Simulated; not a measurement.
# Se4TiZr, a composed functional: a self-consistent calculation at fixed positions

Program: an electronic-structure code (development build), plane waves with its own PAW datasets. The cell is strained, with displaced atoms. It was generated, and needn't be a real material.

## Input

Lengths are in Å, energies in eV and positions fractional. Keys for the starting density, mixing and convergence are left out.

```yaml
crystal:
  lattice:
    - [6.081924, -0.029907, -0.036015]
    - [-0.017989, 3.661554, 0.012013]
    - [-0.036605, 0.020299, 6.196285]
  atoms:
    - { symbol: Se, position: [0.240791, 0.060893, 0.328952] }
    - { symbol: Se, position: [0.759808, 0.035652, 0.659946] }
    - { symbol: Ti, position: [0.040538, 0.997432, 0.011049] }
    - { symbol: Se, position: [0.271783, 0.495692, 0.826064] }
    - { symbol: Se, position: [0.762257, 0.491947, 0.18801] }
    - { symbol: Zr, position: [0.002386, 0.525774, 0.498093] }
kpoints:
  mp_grid: { grid: [2, 3, 2], shift: [0, 0, 0] }
magnetization:
  spin_polarized: false
scf:
  occupations: { method: fermi_dirac }
hamiltonian:
  pseudopotentials: { kind: paw }
  xc: { preset: r2scan0, exx: 0.278 }
basis:
  ecutwfc: 500
```

## Result

The hybrid ran on the mesh above. Its free energy and density were then corrected to a 3×5×3 mesh, by adding the change that an r2SCAN run showed between the two meshes.

- Free energy: -28614.1207 eV per cell, -4769.0201 eV per atom (its zero depends on the PAW datasets)
- Valence electrons: 88
- k-points at the start of the run: 8
- Spin: not polarised

Electrons near each atom are the smooth valence density's integral over a sphere (radii in Å: Se 1.40, Ti 1.40, Zr 1.40). The spheres may overlap, only waves up to 11 Å⁻¹ are summed, and the values aren't ionic charges.

| Atom | Electrons |
|---|---|
| Se 1 | 15.38 |
| Se 2 | 15.22 |
| Ti 3 | 10.77 |
| Se 4 | 15.17 |
| Se 5 | 15.20 |
| Zr 6 | 10.27 |

Long-wave Fourier components of the smooth valence density, as its integral over the cell times exp(-iG·r), in electrons:

| h k l | d, Å | Re | Im |
|---|---|---|---|
| 0 0 1 | 6.196 | -2.00 | -1.86 |
| 1 0 0 | 6.081 | 20.4 | -2.55 |
| 1 0 -1 | 4.366 | -1.64 | -0.74 |
| 1 0 1 | 4.315 | 0.14 | -7.20 |
| 0 1 0 | 3.661 | -0.03 | -6.96 |
| 0 1 1 | 3.161 | -8.70 | 2.17 |
| 1 -1 0 | 3.150 | 4.42 | -1.95 |
| 0 1 -1 | 3.143 | -5.06 | 2.08 |
| 1 1 0 | 3.123 | 1.62 | -0.70 |
| 0 0 2 | 3.098 | -12.0 | -0.35 |
| 2 0 0 | 3.041 | -31.1 | 1.05 |
| 1 -1 -1 | 2.821 | 46.9 | 1.76 |
| 1 -1 1 | 2.795 | -25.0 | -4.25 |
| 1 1 -1 | 2.790 | 48.1 | -8.62 |

This state isn't known to be the ground state.
